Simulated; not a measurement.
# BeLi2P2, r2SCAN: a self-consistent calculation at fixed positions

Program: an electronic-structure code (development build), plane waves with its own PAW datasets. The cell is a crystal's, with a point defect. It was generated, and needn't be a real material.

## Input

Lengths are in Å, energies in eV and positions fractional. Keys for the starting density, mixing and convergence are left out.

```yaml
crystal:
  lattice:
    - [3.617874, -0.003587, -0.001243]
    - [-0.003587, 3.605504, -0.002336]
    - [-0.002073, -0.003895, 5.983952]
  atoms:
    - { symbol: Be, position: [0.987529, 0.007604, 0.007961] }
    - { symbol: Li, position: [0.526885, 0.026721, 0.672352] }
    - { symbol: Li, position: [0.996144, 0.50937, 0.353123] }
    - { symbol: P, position: [0.520935, 0.99254, 0.220445] }
    - { symbol: P, position: [0.018909, 0.510057, 0.77338] }
kpoints:
  mp_grid: { grid: [5, 5, 3], shift: [0.0, 0.5, 0.0] }
magnetization:
  spin_polarized: false
scf:
  occupations: { method: methfessel_paxton, width: 0.0364 }
  lower_state_search: "off"
hamiltonian:
  pseudopotentials: { kind: paw }
  xc: r2scan
basis:
  ecutwfc: 500
```

## Result

- Free energy: -2023.4956 eV per cell, -404.6991 eV per atom (its zero depends on the PAW datasets)
- Energy extrapolated to zero smearing: -2023.4954 eV per cell
- Valence electrons: 18
- k-points at the start of the run: 38
- Spin: not polarised

Electrons near each atom are the smooth valence density's integral over a sphere (radii in Å: Be 1.31, Li 1.40, P 1.39). The spheres may overlap, only waves up to 11 Å⁻¹ are summed, and the values aren't ionic charges.

| Atom | Electrons |
|---|---|
| Be 1 | 2.10 |
| Li 2 | 2.77 |
| Li 3 | 2.76 |
| P 4 | 4.40 |
| P 5 | 4.38 |

Long-wave Fourier components of the smooth valence density, as its integral over the cell times exp(-iG·r), in electrons:

| h k l | d, Å | Re | Im |
|---|---|---|---|
| 0 0 1 | 5.984 | 0.07 | 0.18 |
| 1 0 0 | 3.618 | 0.86 | 0.52 |
| 0 1 0 | 3.606 | 0.80 | 0.02 |
| 1 0 -1 | 3.097 | 0.05 | -0.67 |
| 1 0 1 | 3.095 | 0.52 | 0.47 |
| 0 1 -1 | 3.090 | 0.62 | 0.74 |
| 0 1 1 | 3.087 | 1.31 | -0.58 |
| 0 0 2 | 2.992 | -4.23 | 0.06 |
| 1 -1 0 | 2.556 | -5.26 | 0.18 |
| 1 1 0 | 2.551 | -5.15 | 0.94 |
| 1 -1 1 | 2.351 | 1.69 | -0.03 |
| 1 -1 -1 | 2.350 | 1.70 | 0.32 |
| 1 1 -1 | 2.348 | 2.15 | -0.16 |
| 1 1 1 | 2.346 | 1.17 | -0.28 |

This state isn't known to be the ground state.
